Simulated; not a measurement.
# Se2Pd2Ge2, a composed functional: a self-consistent calculation at fixed positions

Program: an electronic-structure code (development build), plane waves with its own PAW datasets. The cell is a known structure type with other elements put in, at an estimated volume. It was generated, and needn't be a real material.

## Input

Lengths are in Å, energies in eV and positions fractional. Keys for the starting density, mixing and convergence are left out.

```yaml
crystal:
  lattice:
    - [4.25070533, 0.0, 0.0]
    - [0.0, 4.25070533, 0.0]
    - [0.0, 0.0, 7.26621338]
  atoms:
    - { symbol: Se, position: [0.0, 0.5, 0.168] }
    - { symbol: Se, position: [0.5, 0.0, 0.832] }
    - { symbol: Pd, position: [0.0, 0.0, 0.0] }
    - { symbol: Pd, position: [0.5, 0.5, 0.0] }
    - { symbol: Ge, position: [0.0, 0.5, 0.708] }
    - { symbol: Ge, position: [0.5, 0.0, 0.292] }
kpoints:
  mp_grid: { grid: [4, 4, 3], shift: [0.5, 0.5, 0.0] }
magnetization:
  spin_polarized: false
scf:
  occupations: { method: fermi_dirac, width: 0.0129 }
  lower_state_search: "off"
hamiltonian:
  pseudopotentials: { kind: paw }
  xc:
    exchange: { pbe: { weight: 1.0, kappa: 0.645, mu: 0.1611 } }
    correlation: lda
basis:
  ecutwfc: 420
```

## Result

- Free energy: -33504.8255 eV per cell, -5584.1376 eV per atom (its zero depends on the PAW datasets)
- Energy extrapolated to zero smearing: -33504.8204 eV per cell
- Valence electrons: 96
- k-points at the start of the run: 6
- Spin: not polarised

Electrons near each atom are the smooth valence density's integral over a sphere (radii in Å: Se 1.40, Pd 1.40, Ge 1.40). The spheres may overlap, only waves up to 11 Å⁻¹ are summed, and the values aren't ionic charges.

| Atom | Electrons |
|---|---|
| Se 1 | 15.32 |
| Se 2 | 15.32 |
| Pd 3 | 17.61 |
| Pd 4 | 17.61 |
| Ge 5 | 12.47 |
| Ge 6 | 12.47 |

Long-wave Fourier components of the smooth valence density, as its integral over the cell times exp(-iG·r), in electrons:

| h k l | d, Å | Re | Im |
|---|---|---|---|
| 0 0 1 | 7.266 | 41.0 | 0.00 |
| 0 1 1 | 3.669 | 0.00 | 0.76 |
| 0 1 -1 | 3.669 | 0.00 | -0.76 |
| 1 0 1 | 3.669 | 0.00 | -0.76 |
| 1 0 -1 | 3.669 | 0.00 | 0.76 |
| 0 0 2 | 3.633 | -4.31 | 0.00 |
| 1 1 0 | 3.006 | -17.6 | 0.00 |
| 1 -1 0 | 3.006 | -17.6 | 0.00 |
| 1 1 1 | 2.777 | 16.6 | 0.00 |
| 1 1 -1 | 2.777 | 16.6 | 0.00 |
| 1 -1 1 | 2.777 | 16.6 | 0.00 |
| 1 -1 -1 | 2.777 | 16.6 | 0.00 |
| 0 1 2 | 2.762 | 0.00 | 26.7 |
| 0 1 -2 | 2.762 | 0.00 | -26.7 |

This state isn't known to be the ground state.
